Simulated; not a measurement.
# N4Nb4Cr4, PBE: a self-consistent calculation at fixed positions

Program: an electronic-structure code (development build), plane waves with its own PAW datasets. The cell is strained, with displaced atoms. It was generated, and needn't be a real material.

## Input

Lengths are in Å, energies in eV and positions fractional. Keys for the starting density, mixing and convergence are left out.

```yaml
crystal:
  lattice:
    - [6.006284, 0.011589, 0.055827]
    - [0.005795, 3.045524, 0.038746]
    - [3.071073, 0.10009, 7.390763]
  atoms:
    - { symbol: "N", position: [0.311688, 0.508175, 0.351602] }
    - { symbol: "N", position: [0.814746, 0.477075, 0.336578] }
    - { symbol: "N", position: [0.415735, 0.029494, 0.651789] }
    - { symbol: "N", position: [0.922859, 0.0462, 0.631071] }
    - { symbol: Nb, position: [0.169045, 0.474559, 0.665574] }
    - { symbol: Nb, position: [0.65898, 0.467845, 0.666724] }
    - { symbol: Nb, position: [0.097721, 0.957056, 0.323436] }
    - { symbol: Nb, position: [0.589279, 0.000488, 0.345945] }
    - { symbol: Cr, position: [0.470496, 0.512925, 0.078011] }
    - { symbol: Cr, position: [0.950081, 0.488653, 0.091043] }
    - { symbol: Cr, position: [0.294637, 0.974078, 0.913468] }
    - { symbol: Cr, position: [0.801115, 0.984298, 0.9049] }
kpoints:
  mp_grid: { grid: [3, 6, 3], shift: [0.0, 0.5, 0.5] }
magnetization:
  spin_polarized: false
scf:
  occupations: { method: fermi_dirac }
  lower_state_search: "off"
hamiltonian:
  pseudopotentials: { kind: paw }
  xc: pbe
basis:
  ecutwfc: 420
```

## Result

- Free energy: -33263.5644 eV per cell, -2771.9637 eV per atom (its zero depends on the PAW datasets)
- Energy extrapolated to zero smearing: -33263.4699 eV per cell
- Valence electrons: 128
- k-points at the start of the run: 27
- Spin: not polarised

Electrons near each atom are the smooth valence density's integral over a sphere (radii in Å: N 1.02, Nb 1.40, Cr 1.40). The spheres may overlap, only waves up to 11 Å⁻¹ are summed, and the values aren't ionic charges.

| Atom | Electrons |
|---|---|
| N 1 | 5.16 |
| N 2 | 5.27 |
| N 3 | 5.25 |
| N 4 | 5.15 |
| Nb 5 | 11.88 |
| Nb 6 | 11.91 |
| Nb 7 | 11.87 |
| Nb 8 | 11.92 |
| Cr 9 | 13.87 |
| Cr 10 | 14.17 |
| Cr 11 | 13.98 |
| Cr 12 | 13.89 |

Long-wave Fourier components of the smooth valence density, as the integral over the cell of the density times exp(-iG·r), in electrons:

| h k l | d, Å | Re | Im |
|---|---|---|---|
| 0 0 1 | 7.360 | 10.1 | 0.48 |
| 1 0 1 | 5.597 | 1.06 | -0.78 |
| 1 0 0 | 5.525 | -0.60 | 0.37 |
| 1 0 2 | 3.834 | -1.91 | -0.67 |
| 1 0 -1 | 3.766 | -0.07 | 1.88 |
| 0 0 2 | 3.680 | -1.42 | 0.39 |
| 0 1 0 | 3.045 | -0.29 | -0.07 |
| 2 0 1 | 3.003 | -0.05 | 2.79 |
| 0 1 1 | 2.839 | 2.33 | 11.0 |
| 2 0 2 | 2.798 | 2.97 | -8.52 |
| 0 1 -1 | 2.788 | -4.00 | -3.77 |
| 2 0 0 | 2.763 | -1.35 | 5.98 |
| 1 1 1 | 2.689 | -0.09 | -3.54 |
| 1 -1 0 | 2.674 | -2.17 | -0.68 |

This state isn't known to be the ground state. Spin polarisation was switched off, and a magnetic state may lie much lower.
